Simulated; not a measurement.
# Sb2Rb2Mn2, a composed functional: a self-consistent calculation at fixed positions

Program: an electronic-structure code (development build), plane waves with its own PAW datasets. The cell is strained, with displaced atoms. It was generated, and needn't be a real material.

## Input

Lengths are in Å, energies in eV and positions fractional. Keys for the starting density, mixing and convergence are left out.

```yaml
crystal:
  lattice:
    - [4.678063, 0.090759, -0.075636]
    - [0.090759, 4.769399, -0.020897]
    - [-0.135269, -0.037373, 8.614387]
  atoms:
    - { symbol: Sb, position: [0.993037, 0.442859, 0.159708] }
    - { symbol: Sb, position: [0.457412, 0.036529, 0.823019] }
    - { symbol: Rb, position: [0.993582, 0.533464, 0.655043] }
    - { symbol: Rb, position: [0.474974, 0.937163, 0.314424] }
    - { symbol: Mn, position: [0.918955, 0.034581, 0.957546], spin: 4.5 }
    - { symbol: Mn, position: [0.536392, 0.534795, 0.965098], spin: 4.5 }
kpoints:
  mp_grid: { grid: [2, 2, 1], shift: [0, 0, 0] }
magnetization:
  spin_polarized: true
scf:
  occupations: { method: fermi_dirac }
hamiltonian:
  pseudopotentials: { kind: paw }
  xc:
    exchange: hjs_pbesol
    correlation: pbesol
    exx: { coeff: 0.191, omega: 0.24 }
basis:
  ecutwfc: 420
```

## Result

The hybrid ran on the mesh above. Its free energy and density were then corrected to a 4×4×2 mesh, by adding the change that a PBEsol run showed between the two meshes.

- Free energy: -27064.0734 eV per cell, -4510.6789 eV per atom (its zero depends on the PAW datasets)
- Valence electrons: 78
- k-points at the start of the run: 4
- Spin: collinear
- Total spin moment of the cell: about 0.0 μB

Electrons near each atom are the smooth valence density's integral over a sphere (radii in Å: Sb 1.40, Rb 1.40, Mn 1.40). The spheres may overlap, only waves up to 11 Å⁻¹ are summed, and the values aren't ionic charges. The spin moments are the program's own, from other spheres that don't overlap.

| Atom | Electrons | Spin moment, μB |
|---|---|---|
| Sb 1 | 13.24 | -0.01 |
| Sb 2 | 13.41 | -0.01 |
| Rb 3 | 7.48 | 0.00 |
| Rb 4 | 7.47 | 0.00 |
| Mn 5 | 14.17 | -3.98 |
| Mn 6 | 14.02 | 4.20 |

Long-wave Fourier components of the smooth valence density, as the integral over the cell of the density times exp(-iG·r), in electrons:

| h k l | d, Å | Re | Im |
|---|---|---|---|
| 0 0 1 | 8.611 | 33.7 | 6.80 |
| 0 1 0 | 4.767 | 0.13 | -3.21 |
| 1 0 0 | 4.674 | -0.78 | 5.66 |
| 0 0 2 | 4.305 | 3.35 | 8.85 |
| 0 1 -1 | 4.184 | 0.00 | -14.5 |
| 1 0 -1 | 4.163 | -0.96 | 16.6 |
| 0 1 1 | 4.157 | 0.24 | 5.01 |
| 1 0 1 | 4.054 | -1.13 | -1.43 |
| 1 1 0 | 3.403 | -7.31 | -7.56 |
| 1 -1 0 | 3.275 | -7.63 | 5.43 |
| 1 0 -2 | 3.218 | 2.28 | 31.4 |
| 0 1 -2 | 3.208 | -2.07 | -22.0 |
| 1 1 -1 | 3.196 | 20.0 | -6.67 |
| 0 1 2 | 3.183 | -5.03 | 24.3 |

This state isn't known to be the ground state. The atoms' spin moments are those before the correction to the finer mesh.
